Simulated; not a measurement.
# K2F8Br2, r2SCAN: a self-consistent calculation at fixed positions

Program: an electronic-structure code (development build), plane waves with its own PAW datasets. The cell is strained, with displaced atoms. It was generated, and needn't be a real material.

## Input

Lengths are in Å, energies in eV and positions fractional. Keys for the starting density, mixing and convergence are left out.

```yaml
crystal:
  lattice:
    - [-0.000194, 6.141655, 0.000303]
    - [6.140415, -0.000194, -0.0034]
    - [3.073169, 3.070458, -5.525241]
  atoms:
    - { symbol: K, position: [0.256371, 0.247174, 0.499314] }
    - { symbol: K, position: [0.756567, 0.75739, 0.49849] }
    - { symbol: F, position: [0.761917, 0.277841, 0.759153] }
    - { symbol: F, position: [0.26319, 0.472749, 0.762915] }
    - { symbol: F, position: [0.462004, 0.992757, 0.753588] }
    - { symbol: F, position: [0.966011, 0.776087, 0.76133] }
    - { symbol: F, position: [0.717793, 0.52835, 0.247659] }
    - { symbol: F, position: [0.225313, 0.71326, 0.252473] }
    - { symbol: F, position: [0.043005, 0.238789, 0.237477] }
    - { symbol: F, position: [0.528559, 0.050771, 0.234748] }
    - { symbol: Br, position: [0.497601, 0.015513, 0.990947] }
    - { symbol: Br, position: [0.006469, 0.495472, 0.010504] }
kpoints:
  mp_grid: { grid: [4, 4, 3], shift: [0.0, 0.0, 0.0] }
magnetization:
  spin_polarized: false
scf:
  occupations: { method: gaussian, width: 0.0551 }
  lower_state_search: "off"
hamiltonian:
  pseudopotentials: { kind: paw }
  xc: r2scan
basis:
  ecutwfc: 500
```

## Result

- Free energy: -15146.0486 eV per cell, -1262.1707 eV per atom (its zero depends on the PAW datasets)
- Energy extrapolated to zero smearing: -15146.0486 eV per cell
- Valence electrons: 88
- k-points at the start of the run: 26
- Spin: not polarised

Electrons near each atom are the smooth valence density's integral over a sphere (radii in Å: K 1.40, F 0.96, Br 1.40). The spheres may overlap, only waves up to 11 Å⁻¹ are summed, and the values aren't ionic charges.

| Atom | Electrons |
|---|---|
| K 1 | 7.85 |
| K 2 | 7.82 |
| F 3 | 6.74 |
| F 4 | 6.73 |
| F 5 | 6.74 |
| F 6 | 6.70 |
| F 7 | 6.71 |
| F 8 | 6.69 |
| F 9 | 6.76 |
| F 10 | 6.71 |
| Br 11 | 6.82 |
| Br 12 | 6.92 |

Long-wave Fourier components of the smooth valence density, as its integral over the cell times exp(-iG·r), in electrons:

| h k l | d, Å | Re | Im |
|---|---|---|---|
| 0 0 1 | 5.524 | -1.81 | -0.22 |
| 0 1 1 | 5.370 | -0.44 | 0.59 |
| 1 0 0 | 5.368 | -0.44 | -1.09 |
| 1 0 1 | 5.368 | -0.34 | -0.25 |
| 0 1 0 | 5.364 | -0.83 | -2.33 |
| 1 -1 0 | 4.343 | -11.8 | -2.53 |
| 1 1 1 | 4.342 | -12.1 | 0.18 |
| 1 -1 -1 | 3.415 | -19.2 | 0.84 |
| 1 1 2 | 3.415 | -18.2 | 0.43 |
| 1 1 0 | 3.413 | -19.0 | 2.94 |
| 1 -1 1 | 3.412 | -16.7 | 0.05 |
| 0 1 2 | 3.160 | 0.03 | 0.17 |
| 1 0 -1 | 3.158 | 0.51 | -0.15 |
| 1 0 2 | 3.158 | 0.77 | 0.62 |

This state isn't known to be the ground state.
